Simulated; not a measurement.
# F6Cs2MnK, r2SCAN: a self-consistent calculation at fixed positions

Program: an electronic-structure code (development build), plane waves with its own PAW datasets. The cell is strained, with displaced atoms. It was generated, and needn't be a real material.

## Input

Lengths are in Å, energies in eV and positions fractional. Keys for the starting density, mixing and convergence are left out.

```yaml
crystal:
  lattice:
    - [0.002442, 6.323293, 0.098884]
    - [6.086415, 0.002442, 0.014124]
    - [3.034075, 3.090384, -4.299707]
  atoms:
    - { symbol: F, position: [0.226842, 0.231538, 0.553084] }
    - { symbol: F, position: [0.783141, 0.779452, 0.450205] }
    - { symbol: F, position: [0.21052, 0.192224, 0.008332] }
    - { symbol: F, position: [0.216227, 0.791269, 0.001522] }
    - { symbol: F, position: [0.795881, 0.790447, 0.987355] }
    - { symbol: F, position: [0.787362, 0.210489, 0.998897] }
    - { symbol: Cs, position: [0.255422, 0.751965, 0.503028] }
    - { symbol: Cs, position: [0.743942, 0.242403, 0.502632] }
    - { symbol: Mn, position: [0.993483, 0.990664, 0.014818] }
    - { symbol: K, position: [0.499148, 0.500365, 0.002869] }
kpoints:
  mp_grid: { grid: [4, 4, 4], shift: [0.5, 0.0, 0.5] }
magnetization:
  spin_polarized: false
scf:
  occupations: { method: fermi_dirac }
  lower_state_search: "off"
hamiltonian:
  pseudopotentials: { kind: paw }
  xc: r2scan
basis:
  ecutwfc: 500
```

## Result

- Free energy: -21687.1525 eV per cell, -2168.7153 eV per atom (its zero depends on the PAW datasets)
- Energy extrapolated to zero smearing: -21686.9656 eV per cell
- Valence electrons: 84
- k-points at the start of the run: 32
- Spin: not polarised

Electrons near each atom are the smooth valence density's integral over a sphere (radii in Å: F 0.96, Cs 1.40, Mn 1.40, K 1.40). The spheres may overlap, only waves up to 11 Å⁻¹ are summed, and the values aren't ionic charges.

| Atom | Electrons |
|---|---|
| F 1 | 6.73 |
| F 2 | 6.76 |
| F 3 | 6.77 |
| F 4 | 6.76 |
| F 5 | 6.76 |
| F 6 | 6.76 |
| Cs 7 | 6.71 |
| Cs 8 | 6.71 |
| Mn 9 | 15.81 |
| K 10 | 7.94 |

Long-wave Fourier components of the smooth valence density, as its integral over the cell times exp(-iG·r), in electrons:

| h k l | d, Å | Re | Im |
|---|---|---|---|
| 1 0 0 | 5.196 | 13.9 | 0.29 |
| 1 0 1 | 5.039 | 13.4 | -0.67 |
| 0 1 0 | 5.000 | 15.2 | 0.87 |
| 0 1 1 | 4.978 | 14.0 | -0.17 |
| 1 1 1 | 4.386 | 22.7 | -1.77 |
| 1 -1 0 | 4.383 | 22.4 | -0.84 |
| 0 0 1 | 4.354 | 21.6 | -0.78 |
| 2 0 1 | 3.160 | 13.3 | -0.56 |
| 1 1 0 | 3.131 | 13.3 | 1.38 |
| 1 -1 -1 | 3.119 | 12.7 | -0.16 |
| 1 -1 1 | 3.060 | 12.0 | -1.93 |
| 1 1 2 | 3.051 | 12.1 | -1.08 |
| 0 2 1 | 3.043 | 13.6 | -1.69 |
| 2 1 1 | 2.695 | 1.95 | 0.03 |

This state isn't known to be the ground state.
